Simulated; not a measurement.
# HgLu, r2SCAN: a self-consistent calculation at fixed positions

Program: an electronic-structure code (development build), plane waves with its own PAW datasets. The cell matches entry 1523433 of the Crystallography Open Database, at 1.007 times its volume per atom.

## Input

Lengths are in Å, energies in eV and positions fractional. Keys for the starting density, mixing and convergence are left out.

```yaml
crystal:
  lattice:
    - [3.614868, 0.0, 0.0]
    - [0.0, 3.614868, 0.0]
    - [0.0, 0.0, 3.614868]
  atoms:
    - { symbol: Hg, position: [0.0, 0.0, 0.0] }
    - { symbol: Lu, position: [0.5, 0.5, 0.5] }
kpoints:
  mp_grid: { grid: [5, 5, 5], shift: [0.5, 0.5, 0.5] }
magnetization:
  spin_polarized: false
scf:
  occupations: { method: fermi_dirac, width: 0.0538 }
  lower_state_search: "off"
hamiltonian:
  pseudopotentials: { kind: paw }
  xc: r2scan
basis:
  ecutwfc: 500
```

## Result

- Free energy: -28572.6147 eV per cell, -14286.3074 eV per atom (its zero depends on the PAW datasets)
- Energy extrapolated to zero smearing: -28572.6074 eV per cell
- Valence electrons: 45
- k-points at the start of the run: 10
- Spin: not polarised

Electrons near each atom are the smooth valence density's integral over a sphere (radii in Å: Hg 1.40, Lu 1.40). The spheres may overlap, only waves up to 11 Å⁻¹ are summed, and the values aren't ionic charges.

| Atom | Electrons |
|---|---|
| Hg 1 | 18.79 |
| Lu 2 | 22.76 |

Long-wave Fourier components of the smooth valence density, as its integral over the cell times exp(-iG·r), in electrons:

| h k l | d, Å | Re | Im |
|---|---|---|---|
| 0 0 1 | 3.615 | -4.49 | 0.00 |
| 0 1 0 | 3.615 | -4.49 | 0.00 |
| 1 0 0 | 3.615 | -4.49 | 0.00 |
| 0 1 1 | 2.556 | 26.1 | 0.00 |
| 0 1 -1 | 2.556 | 26.1 | 0.00 |
| 1 0 1 | 2.556 | 26.1 | 0.00 |
| 1 0 -1 | 2.556 | 26.1 | 0.00 |
| 1 1 0 | 2.556 | 26.1 | 0.00 |
| 1 -1 0 | 2.556 | 26.1 | 0.00 |
| 1 1 1 | 2.087 | -5.02 | 0.00 |
| 1 1 -1 | 2.087 | -5.02 | 0.00 |
| 1 -1 1 | 2.087 | -5.02 | 0.00 |
| 1 -1 -1 | 2.087 | -5.02 | 0.00 |
| 0 0 2 | 1.807 | 17.7 | 0.00 |

This state isn't known to be the ground state.
